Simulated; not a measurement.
# SnAs, a composed functional: a self-consistent calculation at fixed positions

Program: an electronic-structure code (development build), plane waves with its own PAW datasets. The cell matches entry 9008723 of the Crystallography Open Database, at 0.984 times its volume per atom.

## Input

Lengths are in Å, energies in eV and positions fractional. Keys for the starting density, mixing and convergence are left out.

```yaml
crystal:
  lattice:
    - [0.0, 2.825031, 2.825031]
    - [2.825031, 0.0, 2.825031]
    - [2.825031, 2.825031, 0.0]
  atoms:
    - { symbol: Sn, position: [0.0, 0.0, 0.0] }
    - { symbol: As, position: [0.5, 0.5, 0.5] }
kpoints:
  mp_grid: { grid: [6, 6, 6], shift: [0.0, 0.0, 0.0] }
magnetization:
  spin_polarized: false
scf:
  occupations: { method: fermi_dirac }
  lower_state_search: "off"
hamiltonian:
  pseudopotentials: { kind: paw }
  xc:
    exchange: { pbe: { weight: 1.0, kappa: 0.602, mu: 0.2454 } }
    correlation: lda
basis:
  ecutwfc: 420
```

## Result

- Free energy: -10997.1370 eV per cell, -5498.5685 eV per atom (its zero depends on the PAW datasets)
- Energy extrapolated to zero smearing: -10997.1196 eV per cell
- Valence electrons: 29
- k-points at the start of the run: 16
- Spin: not polarised

Electrons near each atom are the smooth valence density's integral over a sphere (radii in Å: Sn 1.40, As 1.40). The spheres may overlap, only waves up to 11 Å⁻¹ are summed, and the values aren't ionic charges.

| Atom | Electrons |
|---|---|
| Sn 1 | 12.26 |
| As 2 | 14.14 |

Long-wave Fourier components of the smooth valence density, as its integral over the cell times exp(-iG·r), in electrons:

| h k l | d, Å | Re | Im |
|---|---|---|---|
| 0 0 1 | 3.262 | -1.93 | 0.00 |
| 0 1 0 | 3.262 | -1.93 | 0.00 |
| 1 0 0 | 3.262 | -1.93 | 0.00 |
| 1 1 1 | 3.262 | -1.93 | 0.00 |
| 0 1 1 | 2.825 | 17.4 | 0.00 |
| 1 0 1 | 2.825 | 17.4 | 0.00 |
| 1 1 0 | 2.825 | 17.4 | 0.00 |
| 1 2 1 | 1.998 | 12.3 | 0.00 |
| 2 1 1 | 1.998 | 12.3 | 0.00 |
| 0 1 -1 | 1.998 | 12.3 | 0.00 |
| 1 0 -1 | 1.998 | 12.3 | 0.00 |
| 1 1 2 | 1.998 | 12.3 | 0.00 |
| 1 -1 0 | 1.998 | 12.3 | 0.00 |
| 0 1 2 | 1.704 | -1.84 | 0.00 |

This state isn't known to be the ground state.
